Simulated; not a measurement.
# Zn2Ga8Os6, PBE: a self-consistent calculation at fixed positions

Program: an electronic-structure code (development build), plane waves with its own PAW datasets. The cell is a known structure type with other elements put in, then strained and with its atoms displaced. It was generated, and needn't be a real material.

## Input

Lengths are in Å, energies in eV and positions fractional. Keys for the starting density, mixing and convergence are left out.

```yaml
crystal:
  lattice:
    - [3.325607, -0.037162, -0.020211]
    - [1.738453, -6.767045, -0.049222]
    - [0.067708, -0.064373, -11.010359]
  atoms:
    - { symbol: Zn, position: [0.422571, 0.993908, 0.988587] }
    - { symbol: Zn, position: [0.507328, 0.970757, 0.510621] }
    - { symbol: Ga, position: [0.196028, 0.676195, 0.897589] }
    - { symbol: Ga, position: [0.836469, 0.241748, 0.39786] }
    - { symbol: Ga, position: [0.906839, 0.303778, 0.108326] }
    - { symbol: Ga, position: [0.091796, 0.705645, 0.609452] }
    - { symbol: Ga, position: [0.336523, 0.279875, 0.745276] }
    - { symbol: Ga, position: [0.663524, 0.730259, 0.253704] }
    - { symbol: Os, position: [0.005996, 0.952637, 0.757614] }
    - { symbol: Os, position: [0.050555, 0.020968, 0.249713] }
    - { symbol: Ga, position: [0.652187, 0.71999, 0.751941] }
    - { symbol: Ga, position: [0.350209, 0.327885, 0.265055] }
    - { symbol: Os, position: [0.150473, 0.616801, 0.384073] }
    - { symbol: Os, position: [0.693865, 0.424271, 0.879462] }
    - { symbol: Os, position: [0.791098, 0.403412, 0.618334] }
    - { symbol: Os, position: [0.23331, 0.588043, 0.09591] }
kpoints:
  mp_grid: { grid: [6, 3, 2], shift: [0.0, 0.0, 0.5] }
magnetization:
  spin_polarized: false
scf:
  occupations: { method: fermi_dirac }
  lower_state_search: "off"
hamiltonian:
  pseudopotentials: { kind: paw }
  xc: pbe
basis:
  ecutwfc: 420
```

## Result

- Free energy: -105196.0543 eV per cell, -6574.7534 eV per atom (its zero depends on the PAW datasets)
- Energy extrapolated to zero smearing: -105195.9167 eV per cell
- Valence electrons: 224
- k-points at the start of the run: 18
- Spin: not polarised

Electrons near each atom are the smooth valence density's integral over a sphere (radii in Å: Zn 1.40, Ga 1.40, Os 1.40). The spheres may overlap, only waves up to 11 Å⁻¹ are summed, and the values aren't ionic charges.

| Atom | Electrons |
|---|---|
| Zn 1 | 10.92 |
| Zn 2 | 11.01 |
| Ga 3 | 13.60 |
| Ga 4 | 12.75 |
| Ga 5 | 12.62 |
| Ga 6 | 12.94 |
| Ga 7 | 12.98 |
| Ga 8 | 13.01 |
| Os 9 | 15.15 |
| Os 10 | 14.99 |
| Ga 11 | 13.58 |
| Ga 12 | 13.01 |
| Os 13 | 15.00 |
| Os 14 | 15.25 |
| Os 15 | 14.93 |
| Os 16 | 15.02 |

Long-wave Fourier components of the smooth valence density, as its integral over the cell times exp(-iG·r), in electrons:

| h k l | d, Å | Re | Im |
|---|---|---|---|
| 0 0 1 | 11.009 | 0.14 | 3.73 |
| 0 1 0 | 6.747 | -21.0 | 7.42 |
| 0 1 1 | 5.782 | -18.4 | -1.66 |
| 0 1 -1 | 5.723 | 5.75 | 2.75 |
| 0 0 2 | 5.505 | -32.1 | 4.00 |
| 0 1 2 | 4.289 | -4.30 | 3.05 |
| 0 1 -2 | 4.241 | -0.24 | -1.65 |
| 0 0 3 | 3.670 | 5.96 | 0.84 |
| 0 2 0 | 3.373 | -13.2 | 3.42 |
| 1 1 0 | 3.245 | 12.9 | -0.16 |
| 0 1 3 | 3.239 | -14.4 | -1.06 |
| 0 2 1 | 3.236 | -5.48 | 0.66 |
| 0 2 -1 | 3.215 | 25.0 | -2.20 |
| 1 0 0 | 3.212 | 11.5 | -6.82 |

This state isn't known to be the ground state.
